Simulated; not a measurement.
# H3LiEu, r2SCAN: a self-consistent calculation at fixed positions

Program: an electronic-structure code (development build), plane waves with its own PAW datasets. The cell is strained, with displaced atoms. It was generated, and needn't be a real material.

## Input

Lengths are in Å, energies in eV and positions fractional. Keys for the starting density, mixing and convergence are left out.

```yaml
crystal:
  lattice:
    - [3.747742, 0.063494, -0.016757]
    - [0.063494, 3.898643, 0.002465]
    - [-0.016757, 0.002465, 3.904219]
  atoms:
    - { symbol: H, position: [0.505639, 0.992115, 0.999571] }
    - { symbol: H, position: [0.987358, 0.484912, 0.984499] }
    - { symbol: H, position: [0.987054, 0.002997, 0.491289] }
    - { symbol: Li, position: [0.011294, 0.007196, 0.006445] }
    - { symbol: Eu, position: [0.499763, 0.508682, 0.508902] }
kpoints:
  mp_grid: { grid: [5, 5, 5], shift: [0.0, 0.0, 0.0] }
magnetization:
  spin_polarized: false
scf:
  occupations: { method: fermi_dirac, width: 0.0286 }
  lower_state_search: standard
hamiltonian:
  pseudopotentials: { kind: paw }
  xc: r2scan
basis:
  ecutwfc: 500
```

## Result

- Free energy: -9028.3059 eV per cell, -1805.6612 eV per atom (its zero depends on the PAW datasets)
- Energy extrapolated to zero smearing: -9028.2884 eV per cell
- Valence electrons: 23
- k-points at the start of the run: 63
- Spin: not polarised

Electrons near each atom are the smooth valence density's integral over a sphere (radii in Å: H 0.66, Li 1.40, Eu 1.40). The spheres may overlap, only waves up to 11 Å⁻¹ are summed, and the values aren't ionic charges.

| Atom | Electrons |
|---|---|
| H 1 | 0.65 |
| H 2 | 0.64 |
| H 3 | 0.64 |
| Li 4 | 3.04 |
| Eu 5 | 14.70 |

Long-wave Fourier components of the smooth valence density, as its integral over the cell times exp(-iG·r), in electrons:

| h k l | d, Å | Re | Im |
|---|---|---|---|
| 0 0 1 | 3.904 | -8.66 | 0.62 |
| 0 1 0 | 3.897 | -8.65 | 0.49 |
| 1 0 0 | 3.746 | -8.45 | 0.01 |
| 0 1 1 | 2.760 | 10.0 | -1.28 |
| 0 1 -1 | 2.756 | 10.0 | 0.09 |
| 1 1 0 | 2.747 | 9.98 | -0.78 |
| 1 0 -1 | 2.715 | 9.87 | 0.45 |
| 1 0 1 | 2.691 | 9.78 | -0.62 |
| 1 -1 0 | 2.657 | 9.68 | 0.58 |
| 1 1 -1 | 2.252 | -7.28 | -0.20 |
| 1 1 1 | 2.241 | -7.18 | 0.28 |
| 1 -1 -1 | 2.204 | -6.99 | -0.66 |
| 1 -1 1 | 2.189 | -6.95 | -0.20 |
| 0 0 2 | 1.952 | 8.56 | -0.62 |

This state isn't known to be the ground state.
